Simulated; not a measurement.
# Cs4SiAs4, r2SCAN: a self-consistent calculation at fixed positions

Program: an electronic-structure code (development build), plane waves with its own PAW datasets. The cell is a crystal's, with a point defect. It was generated, and needn't be a real material.

## Input

Lengths are in Å, energies in eV and positions fractional. Keys for the starting density, mixing and convergence are left out.

```yaml
crystal:
  lattice:
    - [0.005862, 0.01665, 6.042461]
    - [6.933823, -3.651221, 3.017887]
    - [6.974117, 3.738603, -3.004522]
  atoms:
    - { symbol: Cs, position: [0.336192, 0.019699, 0.687683] }
    - { symbol: Cs, position: [0.67435, 0.981203, 0.31833] }
    - { symbol: Cs, position: [0.151656, 0.686941, 0.012078] }
    - { symbol: Cs, position: [0.830031, 0.309735, 0.990882] }
    - { symbol: Si, position: [0.243185, 0.504906, 0.49039] }
    - { symbol: As, position: [0.363929, 0.730877, 0.43638] }
    - { symbol: As, position: [0.649575, 0.258151, 0.556386] }
    - { symbol: As, position: [0.17546, 0.429008, 0.754791] }
    - { symbol: As, position: [0.845864, 0.556369, 0.2648] }
kpoints:
  mp_grid: { grid: [4, 3, 3], shift: [0.0, 0.5, 0.5] }
magnetization:
  spin_polarized: false
scf:
  occupations: { method: fermi_dirac }
  lower_state_search: "off"
hamiltonian:
  pseudopotentials: { kind: paw }
  xc: r2scan
basis:
  ecutwfc: 500
```

## Result

- Free energy: -42842.9006 eV per cell, -4760.3223 eV per atom (its zero depends on the PAW datasets)
- Energy extrapolated to zero smearing: -42842.7878 eV per cell
- Valence electrons: 100
- k-points at the start of the run: 19
- Spin: not polarised

Electrons near each atom are the smooth valence density's integral over a sphere (radii in Å: Cs 1.40, Si 1.40, As 1.40). The spheres may overlap, only waves up to 11 Å⁻¹ are summed, and the values aren't ionic charges.

| Atom | Electrons |
|---|---|
| Cs 1 | 6.71 |
| Cs 2 | 6.71 |
| Cs 3 | 6.71 |
| Cs 4 | 6.71 |
| Si 5 | 3.91 |
| As 6 | 14.07 |
| As 7 | 14.05 |
| As 8 | 14.04 |
| As 9 | 14.07 |

Long-wave Fourier components of the smooth valence density, as its integral over the cell times exp(-iG·r), in electrons:

| h k l | d, Å | Re | Im |
|---|---|---|---|
| 0 1 1 | 6.954 | 18.7 | 0.69 |
| 0 0 1 | 6.571 | -21.2 | -0.71 |
| 0 1 0 | 6.503 | -22.2 | -1.26 |
| 1 1 0 | 5.546 | 0.61 | 3.74 |
| 1 0 -1 | 5.538 | -0.51 | 1.90 |
| 1 0 0 | 4.694 | -2.29 | -2.02 |
| 1 1 -1 | 4.669 | 1.37 | -0.70 |
| 0 1 2 | 3.952 | -7.37 | -2.89 |
| 1 1 1 | 3.908 | -21.5 | -1.23 |
| 0 2 1 | 3.908 | -7.40 | 1.29 |
| 1 0 -2 | 3.888 | -19.4 | 0.08 |
| 1 -1 -1 | 3.874 | 18.1 | -4.42 |
| 1 2 0 | 3.865 | 19.2 | -1.42 |
| 0 1 -1 | 3.703 | -21.1 | -1.22 |

This state isn't known to be the ground state.
